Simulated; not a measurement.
# Zr4C2S2Pb2Ag2Br2O2, a composed functional: a self-consistent calculation at fixed positions

Program: an electronic-structure code (development build), plane waves with its own PAW datasets. The cell is a stack of two films. It was generated, and needn't be a real material.

## Input

Lengths are in Å, energies in eV and positions fractional. Keys for the starting density, mixing and convergence are left out.

```yaml
crystal:
  lattice:
    - [3.780495, 0.011119, -0.03227]
    - [-0.034937, -12.012698, 0.081441]
    - [-0.062962, -0.050569, 7.393428]
  atoms:
    - { symbol: Zr, position: [0.914652, 0.730622, 0.201672] }
    - { symbol: Zr, position: [0.366459, 0.229355, 0.068503] }
    - { symbol: Zr, position: [0.878432, 0.034987, 0.200711] }
    - { symbol: Zr, position: [0.401497, 0.52008, 0.079443] }
    - { symbol: C, position: [0.371533, 0.627146, 0.313649] }
    - { symbol: C, position: [0.376943, 0.131907, 0.315782] }
    - { symbol: S, position: [0.366264, 0.875825, 0.058662] }
    - { symbol: S, position: [0.899322, 0.377078, 0.182942] }
    - { symbol: Pb, position: [0.714573, 0.962622, 0.828601] }
    - { symbol: Pb, position: [0.212403, 0.179255, 0.556933] }
    - { symbol: Ag, position: [0.711104, 0.405677, 0.843209] }
    - { symbol: Ag, position: [0.200525, 0.726319, 0.560307] }
    - { symbol: Br, position: [0.714031, 0.667459, 0.828311] }
    - { symbol: Br, position: [0.207411, 0.481847, 0.56129] }
    - { symbol: O, position: [0.210419, 0.077116, 0.83582] }
    - { symbol: O, position: [0.687135, 0.064769, 0.557432] }
kpoints:
  mp_grid: { grid: [5, 2, 3], shift: [0.0, 0.0, 0.0] }
magnetization:
  spin_polarized: false
scf:
  occupations: { method: fermi_dirac }
  lower_state_search: "off"
hamiltonian:
  pseudopotentials: { kind: paw }
  xc: { exchange: pbe, correlation: lda }
basis:
  ecutwfc: 420
```

## Result

- Free energy: -65351.9918 eV per cell, -4084.4995 eV per atom (its zero depends on the PAW datasets)
- Energy extrapolated to zero smearing: -65351.8753 eV per cell
- Valence electrons: 160
- k-points at the start of the run: 16
- Spin: not polarised

Electrons near each atom are the smooth valence density's integral over a sphere (radii in Å: Zr 1.40, C 1.06, S 1.32, Pb 1.40, Ag 1.40, Br 1.40, O 0.95). The spheres may overlap, only waves up to 11 Å⁻¹ are summed, and the values aren't ionic charges.

| Atom | Electrons |
|---|---|
| Zr 1 | 9.96 |
| Zr 2 | 10.04 |
| Zr 3 | 9.94 |
| Zr 4 | 10.15 |
| C 5 | 3.64 |
| C 6 | 3.90 |
| S 7 | 5.57 |
| S 8 | 5.43 |
| Pb 9 | 12.14 |
| Pb 10 | 12.23 |
| Ag 11 | 18.10 |
| Ag 12 | 18.01 |
| Br 13 | 6.18 |
| Br 14 | 6.06 |
| O 15 | 5.61 |
| O 16 | 5.59 |

Long-wave Fourier components of the smooth valence density, as its integral over the cell times exp(-iG·r), in electrons:

| h k l | d, Å | Re | Im |
|---|---|---|---|
| 0 1 0 | 12.012 | 1.25 | -2.20 |
| 0 0 1 | 7.392 | 11.3 | 8.20 |
| 0 1 1 | 6.334 | -2.28 | -10.8 |
| 0 1 -1 | 6.258 | -9.87 | -8.49 |
| 0 2 0 | 6.006 | 2.14 | -14.1 |
| 0 2 1 | 4.692 | 8.71 | 32.5 |
| 0 2 -1 | 4.631 | 31.7 | 14.2 |
| 0 3 0 | 4.004 | 8.39 | -32.8 |
| 1 0 0 | 3.780 | -2.48 | -5.69 |
| 0 0 2 | 3.696 | 1.74 | -14.5 |
| 1 -1 0 | 3.612 | 2.55 | -7.08 |
| 1 1 0 | 3.600 | 8.90 | 10.1 |
| 0 1 2 | 3.546 | 2.24 | -2.40 |
| 0 3 1 | 3.541 | 13.1 | 20.0 |

This state isn't known to be the ground state.
